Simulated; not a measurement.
# YSi2Au2, r2SCAN: a self-consistent calculation at fixed positions

Program: an electronic-structure code (development build), plane waves with its own PAW datasets. The cell is a known structure type with other elements put in, then strained and with its atoms displaced. It was generated, and needn't be a real material.

## Input

Lengths are in Å, energies in eV and positions fractional. Keys for the starting density, mixing and convergence are left out.

```yaml
crystal:
  lattice:
    - [-0.060435, 4.161755, -0.011855]
    - [4.253349, -0.060435, 0.032956]
    - [2.057591, 2.064641, -4.91241]
  atoms:
    - { symbol: "Y", position: [0.988132, 0.004415, 0.984347] }
    - { symbol: Si, position: [0.369122, 0.364952, 0.244282] }
    - { symbol: Si, position: [0.623469, 0.635854, 0.738844] }
    - { symbol: Au, position: [0.750393, 0.247701, 0.519807] }
    - { symbol: Au, position: [0.245936, 0.781659, 0.495216] }
kpoints:
  mp_grid: { grid: [5, 5, 4], shift: [0.0, 0.5, 0.5] }
magnetization:
  spin_polarized: false
scf:
  occupations: { method: fermi_dirac }
  lower_state_search: "off"
hamiltonian:
  pseudopotentials: { kind: paw }
  xc: r2scan
basis:
  ecutwfc: 500
```

## Result

- Free energy: -31467.1324 eV per cell, -6293.4265 eV per atom (its zero depends on the PAW datasets)
- Energy extrapolated to zero smearing: -31467.1152 eV per cell
- Valence electrons: 57
- k-points at the start of the run: 50
- Spin: not polarised

Electrons near each atom are the smooth valence density's integral over a sphere (radii in Å: Y 1.40, Si 1.40, Au 1.40). The spheres may overlap, only waves up to 11 Å⁻¹ are summed, and the values aren't ionic charges.

| Atom | Electrons |
|---|---|
| Y 1 | 8.83 |
| Si 2 | 3.77 |
| Si 3 | 3.94 |
| Au 4 | 18.32 |
| Au 5 | 18.32 |

Long-wave Fourier components of the smooth valence density, as its integral over the cell times exp(-iG·r), in electrons:

| h k l | d, Å | Re | Im |
|---|---|---|---|
| 0 0 1 | 4.923 | -23.3 | 2.27 |
| 0 1 0 | 3.925 | 7.24 | -0.46 |
| 0 1 1 | 3.881 | 3.08 | 0.47 |
| 1 0 1 | 3.840 | 1.39 | 1.06 |
| 1 0 0 | 3.825 | 4.42 | 0.45 |
| 1 -1 0 | 3.017 | -15.9 | -1.85 |
| 1 1 1 | 2.932 | -15.9 | 3.86 |
| 0 1 -1 | 2.618 | 1.56 | -0.45 |
| 1 -1 1 | 2.590 | 23.9 | 1.99 |
| 1 0 2 | 2.583 | 8.36 | 0.98 |
| 0 1 2 | 2.579 | 4.04 | 0.99 |
| 1 0 -1 | 2.570 | 6.37 | -0.06 |
| 1 -1 -1 | 2.555 | 23.9 | 3.02 |
| 1 1 0 | 2.527 | 23.5 | -1.41 |

This state isn't known to be the ground state.
